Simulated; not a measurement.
# Zn4V8O16, a composed functional: a self-consistent calculation at fixed positions

Program: an electronic-structure code (development build), plane waves with its own PAW datasets. The cell is strained, with displaced atoms. It was generated, and needn't be a real material. It carries a charge of -1 e.

## Input

Lengths are in Å, energies in eV and positions fractional. Keys for the starting density, mixing and convergence are left out.

```yaml
crystal:
  lattice:
    - [-4.05802, 8.254279, 4.038856]
    - [4.213808, -0.07919, 4.353024]
    - [4.062476, 4.093296, 0.072142]
  atoms:
    - { symbol: Zn, position: [0.016051, 0.007544, 0.996528] }
    - { symbol: Zn, position: [0.498304, 0.48183, 0.997185] }
    - { symbol: Zn, position: [0.127683, 0.386955, 0.233107] }
    - { symbol: Zn, position: [0.61704, 0.875056, 0.272974] }
    - { symbol: V, position: [0.312066, 0.974279, 0.590622] }
    - { symbol: V, position: [0.801014, 0.394486, 0.66568] }
    - { symbol: V, position: [0.068646, 0.682781, 0.631018] }
    - { symbol: V, position: [0.56525, 0.195053, 0.658249] }
    - { symbol: V, position: [0.3171, 0.928794, 0.128877] }
    - { symbol: V, position: [0.817714, 0.433045, 0.114561] }
    - { symbol: V, position: [0.328359, 0.445463, 0.578759] }
    - { symbol: V, position: [0.795031, 0.948713, 0.632604] }
    - { symbol: O, position: [0.195851, 0.550838, 0.417209] }
    - { symbol: O, position: [0.67806, 0.09762, 0.401002] }
    - { symbol: O, position: [0.216083, 0.078909, 0.874807] }
    - { symbol: O, position: [0.712589, 0.609557, 0.823435] }
    - { symbol: O, position: [0.189407, 0.590259, 0.831697] }
    - { symbol: O, position: [0.693121, 0.092239, 0.798575] }
    - { symbol: O, position: [0.433136, 0.858432, 0.822768] }
    - { symbol: O, position: [0.935471, 0.355122, 0.873372] }
    - { symbol: O, position: [0.422602, 0.812588, 0.374737] }
    - { symbol: O, position: [0.920119, 0.34447, 0.376841] }
    - { symbol: O, position: [0.425041, 0.313277, 0.827006] }
    - { symbol: O, position: [0.939784, 0.776001, 0.872462] }
    - { symbol: O, position: [0.203313, 0.004634, 0.374556] }
    - { symbol: O, position: [0.698662, 0.53095, 0.365204] }
    - { symbol: O, position: [0.42991, 0.309366, 0.412424] }
    - { symbol: O, position: [0.934106, 0.818727, 0.396975] }
kpoints:
  mp_grid: { grid: [2, 4, 4], shift: [0.5, 0.5, 0.5] }
magnetization:
  spin_polarized: false
scf:
  occupations: { method: fermi_dirac }
  lower_state_search: "off"
hamiltonian:
  pseudopotentials: { kind: paw }
  xc: { exchange: { rpw86: 0.37, rpbe: 0.63 }, correlation: lyp }
total_charge: -1
basis:
  ecutwfc: 420
```

## Result

- Free energy: -45864.3044 eV per cell, -1638.0109 eV per atom (its zero depends on the PAW datasets)
- Energy extrapolated to zero smearing: -45863.8394 eV per cell
- Valence electrons: 249
- k-points at the start of the run: 16
- Spin: not polarised

Electrons near each atom are the smooth valence density's integral over a sphere (radii in Å: Zn 1.40, V 1.40, O 0.95). The spheres may overlap, only waves up to 11 Å⁻¹ are summed, and the values aren't ionic charges.

| Atom | Electrons |
|---|---|
| Zn 1 | 11.83 |
| Zn 2 | 11.57 |
| Zn 3 | 11.69 |
| Zn 4 | 11.69 |
| V 5 | 13.30 |
| V 6 | 13.34 |
| V 7 | 13.56 |
| V 8 | 14.15 |
| V 9 | 13.56 |
| V 10 | 13.55 |
| V 11 | 14.24 |
| V 12 | 13.63 |
| O 13 | 5.86 |
| O 14 | 5.84 |
| O 15 | 5.85 |
| O 16 | 5.83 |
| O 17 | 5.82 |
| O 18 | 6.11 |
| O 19 | 5.77 |
| O 20 | 5.88 |
| O 21 | 5.88 |
| O 22 | 5.81 |
| O 23 | 5.91 |
| O 24 | 5.79 |
| O 25 | 5.92 |
| O 26 | 5.78 |
| O 27 | 5.94 |
| O 28 | 5.74 |

Long-wave Fourier components of the smooth valence density, as the integral over the cell of the density times exp(-iG·r), in electrons:

| h k l | d, Å | Re | Im |
|---|---|---|---|
| 1 0 0 | 9.411 | -4.24 | -1.71 |
| 0 1 0 | 5.195 | -0.99 | -5.21 |
| 0 1 1 | 4.997 | 2.12 | 0.03 |
| 1 0 1 | 4.965 | 1.28 | 0.67 |
| 1 -1 0 | 4.945 | -21.1 | -17.6 |
| 1 1 1 | 4.822 | -21.0 | -18.7 |
| 0 0 1 | 4.711 | -18.5 | 18.3 |
| 2 0 0 | 4.705 | -16.4 | 13.7 |
| 1 1 0 | 4.233 | -0.25 | 1.69 |
| 2 0 1 | 4.129 | 9.51 | -1.68 |
| 1 -1 -1 | 4.094 | -1.79 | -3.00 |
| 2 -1 0 | 3.855 | -7.01 | -5.22 |
| 2 1 1 | 3.819 | -1.11 | -4.25 |
| 1 0 -1 | 3.724 | 14.7 | 3.25 |

This state isn't known to be the ground state.
